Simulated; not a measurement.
# Mo2Cl4, r2SCAN +U: a self-consistent calculation at fixed positions

Program: an electronic-structure code (development build), plane waves with its own PAW datasets. The cell is a known structure type with other elements put in, then strained and with its atoms displaced. It was generated, and needn't be a real material.

## Input

Lengths are in Å, energies in eV and positions fractional. Keys for the starting density, mixing and convergence are left out.

```yaml
crystal:
  lattice:
    - [6.801267, 0.041701, 0.324106]
    - [0.037519, 5.818405, 0.065219]
    - [0.17035, 0.0381, 3.530374]
  atoms:
    - { symbol: Mo, position: [0.985712, 0.991231, 0.015261] }
    - { symbol: Mo, position: [0.509398, 0.47996, 0.489594] }
    - { symbol: Cl, position: [0.357713, 0.259548, 0.990892] }
    - { symbol: Cl, position: [0.64673, 0.720178, 0.996772] }
    - { symbol: Cl, position: [0.862163, 0.238144, 0.505189] }
    - { symbol: Cl, position: [0.142035, 0.777781, 0.49462] }
kpoints:
  mp_grid: { grid: [3, 3, 5], shift: [0.0, 0.0, 0.5] }
magnetization:
  spin_polarized: true
scf:
  occupations: { method: gaussian, width: 0.0188 }
hamiltonian:
  pseudopotentials: { kind: paw }
  xc: r2scan
  hubbard:
    projectors: all-electron-ortho-atomic
    sites: [{ species: Mo, l: d, u_eff: 3.41 }]
    double_counting: amf
basis:
  ecutwfc: 500
```

## Result

- Free energy: -14276.3490 eV per cell, -2379.3915 eV per atom (its zero depends on the PAW datasets)
- Energy extrapolated to zero smearing: -14276.3490 eV per cell
- Valence electrons: 56
- k-points at the start of the run: 23
- Spin: collinear, with every site's spin moment under 0.01 μB

Electrons near each atom are the smooth valence density's integral over a sphere (radii in Å: Mo 1.40, Cl 1.28). The spheres may overlap, only waves up to 11 Å⁻¹ are summed, and the values aren't ionic charges.

| Atom | Electrons |
|---|---|
| Mo 1 | 12.50 |
| Mo 2 | 12.49 |
| Cl 3 | 6.37 |
| Cl 4 | 6.37 |
| Cl 5 | 6.38 |
| Cl 6 | 6.38 |

Long-wave Fourier components of the smooth valence density, as the integral over the cell of the density times exp(-iG·r), in electrons:

| h k l | d, Å | Re | Im |
|---|---|---|---|
| 1 0 0 | 6.777 | 0.24 | 1.79 |
| 0 1 0 | 5.817 | 0.09 | -0.98 |
| 1 1 0 | 4.438 | 21.8 | 1.28 |
| 1 -1 0 | 4.390 | 22.0 | -2.49 |
| 0 0 1 | 3.518 | -0.02 | -1.11 |
| 2 0 0 | 3.389 | 13.6 | 0.60 |
| 1 0 1 | 3.252 | 6.71 | -0.06 |
| 0 1 1 | 3.039 | 14.0 | 1.12 |
| 1 0 -1 | 3.007 | 6.45 | 0.77 |
| 0 1 -1 | 2.982 | 13.1 | 1.65 |
| 2 1 0 | 2.942 | 13.1 | 1.49 |
| 2 -1 0 | 2.914 | -12.8 | 3.16 |
| 0 2 0 | 2.909 | 1.90 | 2.54 |
| 1 1 1 | 2.869 | -10.0 | -0.69 |

This state isn't known to be the ground state.
